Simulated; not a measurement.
# CsBr6Bi, PBE: a self-consistent calculation at fixed positions

Program: an electronic-structure code (development build), plane waves with its own PAW datasets. The cell is a known structure type with other elements put in, at an estimated volume. It was generated, and needn't be a real material.

## Input

Lengths are in Å, energies in eV and positions fractional. Keys for the starting density, mixing and convergence are left out.

```yaml
crystal:
  lattice:
    - [4.874044, 2.814026, 3.390319]
    - [-4.874044, 2.814026, 3.390319]
    - [0.0, -5.628064, 3.390319]
  atoms:
    - { symbol: Cs, position: [0.5, 0.5, 0.5] }
    - { symbol: Br, position: [0.716, 0.789, 0.103] }
    - { symbol: Br, position: [0.103, 0.716, 0.789] }
    - { symbol: Br, position: [0.789, 0.103, 0.716] }
    - { symbol: Br, position: [0.284, 0.211, 0.897] }
    - { symbol: Br, position: [0.897, 0.284, 0.211] }
    - { symbol: Br, position: [0.211, 0.897, 0.284] }
    - { symbol: Bi, position: [0.0, 0.0, 0.0] }
kpoints:
  mp_grid: { grid: [3, 3, 3], shift: [0.5, 0.5, 0.5] }
magnetization:
  spin_polarized: false
scf:
  occupations: { method: gaussian, width: 0.0989 }
  lower_state_search: "off"
hamiltonian:
  pseudopotentials: { kind: paw }
  xc: pbe
basis:
  ecutwfc: 420
```

## Result

- Free energy: -34768.3323 eV per cell, -4346.0415 eV per atom (its zero depends on the PAW datasets)
- Energy extrapolated to zero smearing: -34768.3323 eV per cell
- Valence electrons: 66
- k-points at the start of the run: 6
- Spin: not polarised

Electrons near each atom are the smooth valence density's integral over a sphere (radii in Å: Cs 1.40, Br 1.40, Bi 1.40). The spheres may overlap, only waves up to 11 Å⁻¹ are summed, and the values aren't ionic charges.

| Atom | Electrons |
|---|---|
| Cs 1 | 6.68 |
| Br 2 | 6.22 |
| Br 3 | 6.22 |
| Br 4 | 6.22 |
| Br 5 | 6.22 |
| Br 6 | 6.22 |
| Br 7 | 6.22 |
| Bi 8 | 13.40 |

Long-wave Fourier components of the smooth valence density, as its integral over the cell times exp(-iG·r), in electrons:

| h k l | d, Å | Re | Im |
|---|---|---|---|
| 0 1 0 | 6.496 | 15.5 | 0.00 |
| 0 0 1 | 6.496 | 15.5 | 0.00 |
| 1 0 0 | 6.496 | 15.5 | 0.00 |
| 0 1 -1 | 4.874 | 14.2 | 0.00 |
| 1 0 -1 | 4.874 | 14.2 | 0.00 |
| 1 -1 0 | 4.874 | 14.2 | 0.00 |
| 0 1 1 | 4.356 | 17.3 | 0.00 |
| 1 0 1 | 4.356 | 17.3 | 0.00 |
| 1 1 0 | 4.356 | 17.3 | 0.00 |
| 1 -1 -1 | 3.899 | 10.2 | 0.00 |
| 1 1 -1 | 3.899 | 10.2 | 0.00 |
| 1 -1 1 | 3.899 | 10.2 | 0.00 |
| 1 1 1 | 3.390 | -11.2 | 0.00 |
| 0 2 0 | 3.248 | 1.91 | 0.00 |

This state isn't known to be the ground state.
